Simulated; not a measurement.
# Cu2S2Fe2O2, r2SCAN: a self-consistent calculation at fixed positions

Program: an electronic-structure code (development build), plane waves with its own PAW datasets. The cell is strained, with displaced atoms. It was generated, and needn't be a real material.

## Input

Lengths are in Å, energies in eV and positions fractional. Keys for the starting density, mixing and convergence are left out.

```yaml
crystal:
  lattice:
    - [3.724207, -0.034644, 0.010637]
    - [-0.034644, 3.763155, 0.018978]
    - [0.024061, 0.042928, 8.410982]
  atoms:
    - { symbol: Cu, position: [0.785862, 0.249484, 0.497654] }
    - { symbol: Cu, position: [0.335723, 0.752441, 0.47809] }
    - { symbol: S, position: [0.250333, 0.282112, 0.329539] }
    - { symbol: S, position: [0.751691, 0.742572, 0.635083] }
    - { symbol: Fe, position: [0.266412, 0.753946, 0.981444] }
    - { symbol: Fe, position: [0.782496, 0.215394, 0.984264] }
    - { symbol: O, position: [0.238133, 0.263747, 0.920607] }
    - { symbol: O, position: [0.78081, 0.736071, 0.076595] }
kpoints:
  mp_grid: { grid: [5, 5, 2], shift: [0.0, 0.0, 0.0] }
magnetization:
  spin_polarized: false
scf:
  occupations: { method: fermi_dirac }
  lower_state_search: "off"
hamiltonian:
  pseudopotentials: { kind: paw }
  xc: r2scan
basis:
  ecutwfc: 500
```

## Result

- Free energy: -25178.2188 eV per cell, -3147.2773 eV per atom (its zero depends on the PAW datasets)
- Energy extrapolated to zero smearing: -25178.0265 eV per cell
- Valence electrons: 94
- k-points at the start of the run: 26
- Spin: not polarised

Electrons near each atom are the smooth valence density's integral over a sphere (radii in Å: Cu 1.40, S 1.32, Fe 1.40, O 0.95). The spheres may overlap, only waves up to 11 Å⁻¹ are summed, and the values aren't ionic charges.

| Atom | Electrons |
|---|---|
| Cu 1 | 19.04 |
| Cu 2 | 19.13 |
| S 3 | 5.41 |
| S 4 | 5.61 |
| Fe 5 | 15.99 |
| Fe 6 | 16.16 |
| O 7 | 5.73 |
| O 8 | 5.61 |

Long-wave Fourier components of the smooth valence density, as its integral over the cell times exp(-iG·r), in electrons:

| h k l | d, Å | Re | Im |
|---|---|---|---|
| 0 0 1 | 8.411 | -2.16 | -0.13 |
| 0 0 2 | 4.205 | 60.7 | 10.0 |
| 0 1 0 | 3.763 | 1.62 | 0.36 |
| 1 0 0 | 3.724 | -1.97 | 1.56 |
| 0 1 1 | 3.448 | 3.35 | 0.56 |
| 0 1 -1 | 3.421 | 1.29 | -0.87 |
| 1 0 1 | 3.412 | 4.70 | -1.80 |
| 1 0 -1 | 3.397 | 8.68 | -3.58 |
| 0 1 2 | 2.818 | 10.1 | 1.02 |
| 0 0 3 | 2.804 | -1.33 | 2.12 |
| 1 0 2 | 2.796 | 12.3 | 0.90 |
| 0 1 -2 | 2.790 | -4.60 | 0.36 |
| 1 0 -2 | 2.780 | -16.4 | 5.13 |
| 1 -1 0 | 2.672 | -33.5 | 15.1 |

This state isn't known to be the ground state.
